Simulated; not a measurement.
# F6Ag2Rb2, r2SCAN: a self-consistent calculation at fixed positions

Program: an electronic-structure code (development build), plane waves with its own PAW datasets. The cell is a known structure type with other elements put in, at an estimated volume. It was generated, and needn't be a real material.

## Input

Lengths are in Å, energies in eV and positions fractional. Keys for the starting density, mixing and convergence are left out.

```yaml
crystal:
  lattice:
    - [-3.178744, 3.178744, 4.173663]
    - [3.178744, -3.178744, 4.173663]
    - [3.178744, 3.178744, -4.173663]
  atoms:
    - { symbol: F, position: [0.73, 0.23, 0.96] }
    - { symbol: F, position: [0.23, 0.27, 0.5] }
    - { symbol: F, position: [0.27, 0.77, 0.04] }
    - { symbol: F, position: [0.77, 0.73, 0.5] }
    - { symbol: Ag, position: [0.5, 0.0, 0.5] }
    - { symbol: Ag, position: [0.0, 0.5, 0.5] }
    - { symbol: Rb, position: [0.25, 0.25, 0.0] }
    - { symbol: Rb, position: [0.75, 0.75, 0.0] }
    - { symbol: F, position: [0.75, 0.25, 0.5] }
    - { symbol: F, position: [0.25, 0.75, 0.5] }
kpoints:
  mp_grid: { grid: [4, 4, 4], shift: [0.5, 0.5, 0.5] }
magnetization:
  spin_polarized: false
scf:
  occupations: { method: fermi_dirac, width: 0.0342 }
  lower_state_search: "off"
hamiltonian:
  pseudopotentials: { kind: paw }
  xc: r2scan
basis:
  ecutwfc: 500
```

## Result

- Free energy: -26625.5790 eV per cell, -2662.5579 eV per atom (its zero depends on the PAW datasets)
- Energy extrapolated to zero smearing: -26625.5721 eV per cell
- Valence electrons: 98
- k-points at the start of the run: 11
- Spin: not polarised

Electrons near each atom are the smooth valence density's integral over a sphere (radii in Å: F 0.96, Ag 1.40, Rb 1.40). The spheres may overlap, only waves up to 11 Å⁻¹ are summed, and the values aren't ionic charges.

| Atom | Electrons |
|---|---|
| F 1 | 6.70 |
| F 2 | 6.70 |
| F 3 | 6.70 |
| F 4 | 6.70 |
| Ag 5 | 18.08 |
| Ag 6 | 18.08 |
| Rb 7 | 7.45 |
| Rb 8 | 7.45 |
| F 9 | 6.72 |
| F 10 | 6.72 |

Long-wave Fourier components of the smooth valence density, as its integral over the cell times exp(-iG·r), in electrons:

| h k l | d, Å | Re | Im |
|---|---|---|---|
| 0 0 1 | 4.495 | -31.8 | 0.00 |
| 1 -1 0 | 4.495 | -31.8 | 0.00 |
| 1 1 -1 | 4.174 | 31.0 | 0.00 |
| 1 -1 1 | 3.179 | 24.3 | 0.00 |
| 1 -1 -1 | 3.179 | 24.3 | 0.00 |
| 2 0 -1 | 3.059 | -23.2 | 0.00 |
| 0 2 -1 | 3.059 | -23.2 | 0.00 |
| 1 1 0 | 3.059 | -23.2 | 0.00 |
| 1 1 -2 | 3.059 | -23.2 | 0.00 |
| 2 -1 0 | 2.691 | 5.02 | 0.00 |
| 0 1 1 | 2.691 | 5.02 | 0.00 |
| 0 1 -2 | 2.691 | -5.02 | 0.00 |
| 1 0 1 | 2.691 | -5.02 | 0.00 |
| 1 0 -2 | 2.691 | 5.02 | 0.00 |

This state isn't known to be the ground state.
